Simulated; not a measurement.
# RuPtCd6Hg, r2SCAN: a self-consistent calculation at fixed positions

Program: an electronic-structure code (development build), plane waves with its own PAW datasets. The cell is a crystal's, with a point defect. It was generated, and needn't be a real material.

## Input

Lengths are in Å, energies in eV and positions fractional. Keys for the starting density, mixing and convergence are left out.

```yaml
crystal:
  lattice:
    - [6.662027, 0.022006, 0.011707]
    - [-3.311956, 5.806701, 0.033765]
    - [-0.001616, -3.835133, 6.248575]
  atoms:
    - { symbol: Ru, position: [0.024189, 0.986238, 0.99444] }
    - { symbol: Pt, position: [0.495274, 0.020425, 0.503922] }
    - { symbol: Cd, position: [0.299262, 0.148155, 0.73126] }
    - { symbol: Cd, position: [0.589643, 0.852897, 0.723767] }
    - { symbol: Cd, position: [0.873245, 0.472619, 0.763137] }
    - { symbol: Cd, position: [0.728784, 0.834656, 0.265138] }
    - { symbol: Cd, position: [0.383651, 0.138217, 0.247058] }
    - { symbol: Cd, position: [0.109481, 0.527961, 0.268849] }
    - { symbol: Hg, position: [0.123148, 0.265861, 0.44466] }
kpoints:
  mp_grid: { grid: [3, 4, 3], shift: [0.5, 0.0, 0.5] }
magnetization:
  spin_polarized: false
scf:
  occupations: { method: fermi_dirac }
  lower_state_search: "off"
hamiltonian:
  pseudopotentials: { kind: paw }
  xc: r2scan
basis:
  ecutwfc: 500
```

## Result

- Free energy: -81858.5871 eV per cell, -9095.3986 eV per atom (its zero depends on the PAW datasets)
- Energy extrapolated to zero smearing: -81858.5141 eV per cell
- Valence electrons: 174
- k-points at the start of the run: 19
- Spin: not polarised

Electrons near each atom are the smooth valence density's integral over a sphere (radii in Å: Ru 1.40, Pt 1.40, Cd 1.40, Hg 1.40). The spheres may overlap, only waves up to 11 Å⁻¹ are summed, and the values aren't ionic charges.

| Atom | Electrons |
|---|---|
| Ru 1 | 15.00 |
| Pt 2 | 17.45 |
| Cd 3 | 19.00 |
| Cd 4 | 18.68 |
| Cd 5 | 18.77 |
| Cd 6 | 18.80 |
| Cd 7 | 18.96 |
| Cd 8 | 18.72 |
| Hg 9 | 18.86 |

Long-wave Fourier components of the smooth valence density, as its integral over the cell times exp(-iG·r), in electrons:

| h k l | d, Å | Re | Im |
|---|---|---|---|
| 0 0 1 | 6.274 | -25.5 | -5.29 |
| 1 0 0 | 5.556 | 0.71 | -14.9 |
| 0 1 -1 | 5.537 | -5.03 | 14.4 |
| 1 -1 0 | 5.518 | 2.34 | 2.60 |
| 0 1 0 | 4.979 | 33.0 | -15.6 |
| 1 0 -1 | 4.915 | 33.3 | 19.7 |
| 1 -1 1 | 4.908 | 29.4 | -25.0 |
| 1 0 1 | 3.671 | 3.91 | 0.47 |
| 1 -1 -1 | 3.652 | 2.10 | -8.15 |
| 0 1 -2 | 3.634 | 10.2 | -1.85 |
| 1 1 -1 | 3.361 | 0.64 | -0.44 |
| 1 -2 1 | 3.342 | -4.52 | -3.44 |
| 2 -1 0 | 3.331 | -12.9 | 2.34 |
| 0 1 1 | 3.180 | -0.63 | 13.7 |

This state isn't known to be the ground state.
